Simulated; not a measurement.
# GaHSnNa, BLYP: a self-consistent calculation at fixed positions

Program: an electronic-structure code (development build), plane waves with its own PAW datasets. The cell is a known structure type with other elements put in, then strained and with its atoms displaced. It was generated, and needn't be a real material.

## Input

Lengths are in Å, energies in eV and positions fractional. Keys for the starting density, mixing and convergence are left out.

```yaml
crystal:
  lattice:
    - [4.288969, 0.108636, -0.022965]
    - [-2.050403, 3.622888, -0.04418]
    - [-0.027138, -0.075953, 4.937145]
  atoms:
    - { symbol: Ga, position: [0.629114, 0.311942, 0.618587] }
    - { symbol: H, position: [0.664091, 0.371002, 0.908059] }
    - { symbol: Sn, position: [0.377031, 0.688956, 0.456987] }
    - { symbol: Na, position: [0.983721, 0.972303, 0.018606] }
kpoints:
  mp_grid: { grid: [5, 5, 4], shift: [0.0, 0.5, 0.5] }
magnetization:
  spin_polarized: false
scf:
  occupations: { method: fermi_dirac }
  lower_state_search: "off"
hamiltonian:
  pseudopotentials: { kind: paw }
  xc: blyp
basis:
  ecutwfc: 420
```

## Result

- Free energy: -11337.8032 eV per cell, -2834.4508 eV per atom (its zero depends on the PAW datasets)
- Energy extrapolated to zero smearing: -11337.7682 eV per cell
- Valence electrons: 37
- k-points at the start of the run: 50
- Spin: not polarised

Electrons near each atom are the smooth valence density's integral over a sphere (radii in Å: Ga 1.40, H 0.66, Sn 1.40, Na 1.40). The spheres may overlap, only waves up to 11 Å⁻¹ are summed, and the values aren't ionic charges.

| Atom | Electrons |
|---|---|
| Ga 1 | 12.62 |
| H 2 | 0.76 |
| Sn 3 | 12.48 |
| Na 4 | 8.25 |

Long-wave Fourier components of the smooth valence density, as its integral over the cell times exp(-iG·r), in electrons:

| h k l | d, Å | Re | Im |
|---|---|---|---|
| 0 0 1 | 4.935 | -10.5 | 4.13 |
| 1 0 0 | 3.785 | -7.28 | 2.03 |
| 0 1 0 | 3.672 | -0.96 | 0.21 |
| 1 -1 0 | 3.622 | -0.86 | -1.66 |
| 1 0 -1 | 3.039 | 23.0 | 5.58 |
| 0 1 -1 | 2.990 | 3.37 | 2.15 |
| 1 0 1 | 2.969 | 10.1 | -1.85 |
| 1 -1 1 | 2.929 | 19.8 | -4.67 |
| 1 -1 -1 | 2.911 | 4.09 | 0.40 |
| 0 1 1 | 2.905 | 19.3 | -2.77 |
| 0 0 2 | 2.468 | 12.7 | -5.40 |
| 1 1 0 | 2.174 | 18.1 | 1.78 |
| 2 -1 0 | 2.142 | 18.2 | 0.48 |
| 1 0 -2 | 2.090 | -5.46 | -3.57 |

This state isn't known to be the ground state.
